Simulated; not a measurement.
# O8Li2K4F2, r2SCAN: a self-consistent calculation at fixed positions

Program: an electronic-structure code (development build), plane waves with its own PAW datasets. The cell is a known structure type with other elements put in, then strained and with its atoms displaced. It was generated, and needn't be a real material.

## Input

Lengths are in Å, energies in eV and positions fractional. Keys for the starting density, mixing and convergence are left out.

```yaml
crystal:
  lattice:
    - [4.106448, 3.80626, -0.011462]
    - [4.116207, -3.816789, 0.004975]
    - [0.035569, 0.015936, -7.411257]
  atoms:
    - { symbol: O, position: [0.107631, 0.109266, 0.858955] }
    - { symbol: O, position: [0.921372, 0.915964, 0.161697] }
    - { symbol: O, position: [0.290989, 0.280465, 0.532254] }
    - { symbol: O, position: [0.704371, 0.70019, 0.490524] }
    - { symbol: O, position: [0.201284, 0.563458, 0.798515] }
    - { symbol: O, position: [0.423233, 0.770575, 0.161273] }
    - { symbol: O, position: [0.790452, 0.431829, 0.193195] }
    - { symbol: O, position: [0.592631, 0.225121, 0.824276] }
    - { symbol: Li, position: [0.164029, 0.815586, 0.995719] }
    - { symbol: Li, position: [0.843459, 0.187942, 0.008395] }
    - { symbol: K, position: [0.248318, 0.78089, 0.475296] }
    - { symbol: K, position: [0.800877, 0.200449, 0.500294] }
    - { symbol: F, position: [0.721485, 0.729284, 0.241637] }
    - { symbol: F, position: [0.285634, 0.30252, 0.745713] }
    - { symbol: K, position: [0.288439, 0.313711, 0.186737] }
    - { symbol: K, position: [0.706671, 0.697304, 0.799795] }
kpoints:
  mp_grid: { grid: [3, 3, 3], shift: [0.5, 0.0, 0.5] }
magnetization:
  spin_polarized: false
scf:
  occupations: { method: fermi_dirac }
  lower_state_search: "off"
hamiltonian:
  pseudopotentials: { kind: paw }
  xc: r2scan
basis:
  ecutwfc: 500
```

## Result

- Free energy: -12723.3010 eV per cell, -795.2063 eV per atom (its zero depends on the PAW datasets)
- Energy extrapolated to zero smearing: -12723.2557 eV per cell
- Valence electrons: 104
- k-points at the start of the run: 14
- Spin: not polarised

Electrons near each atom are the smooth valence density's integral over a sphere (radii in Å: O 0.95, Li 1.40, K 1.40, F 0.96). The spheres may overlap, only waves up to 11 Å⁻¹ are summed, and the values aren't ionic charges.

| Atom | Electrons |
|---|---|
| O 1 | 5.46 |
| O 2 | 5.45 |
| O 3 | 5.45 |
| O 4 | 5.39 |
| O 5 | 5.47 |
| O 6 | 5.41 |
| O 7 | 5.39 |
| O 8 | 5.39 |
| Li 9 | 3.67 |
| Li 10 | 3.78 |
| K 11 | 7.90 |
| K 12 | 7.87 |
| F 13 | 6.46 |
| F 14 | 6.57 |
| K 15 | 7.86 |
| K 16 | 7.89 |

Long-wave Fourier components of the smooth valence density, as its integral over the cell times exp(-iG·r), in electrons:

| h k l | d, Å | Re | Im |
|---|---|---|---|
| 0 0 1 | 7.411 | -0.15 | -0.28 |
| 0 1 0 | 5.597 | -4.77 | -0.35 |
| 1 0 0 | 5.583 | -1.62 | -0.63 |
| 1 0 1 | 4.474 | 13.0 | -1.65 |
| 0 1 1 | 4.468 | 14.3 | -2.36 |
| 0 1 -1 | 4.465 | -10.2 | 1.17 |
| 1 0 -1 | 4.444 | -6.34 | 0.72 |
| 1 1 0 | 4.111 | -3.62 | -1.43 |
| 1 -1 0 | 3.812 | 17.3 | 3.57 |
| 0 0 2 | 3.706 | -10.8 | -1.74 |
| 1 1 1 | 3.604 | -7.16 | -2.35 |
| 1 1 -1 | 3.587 | 10.4 | 2.89 |
| 1 -1 1 | 3.396 | 3.25 | -0.62 |
| 1 -1 -1 | 3.384 | 2.75 | -1.91 |

This state isn't known to be the ground state.
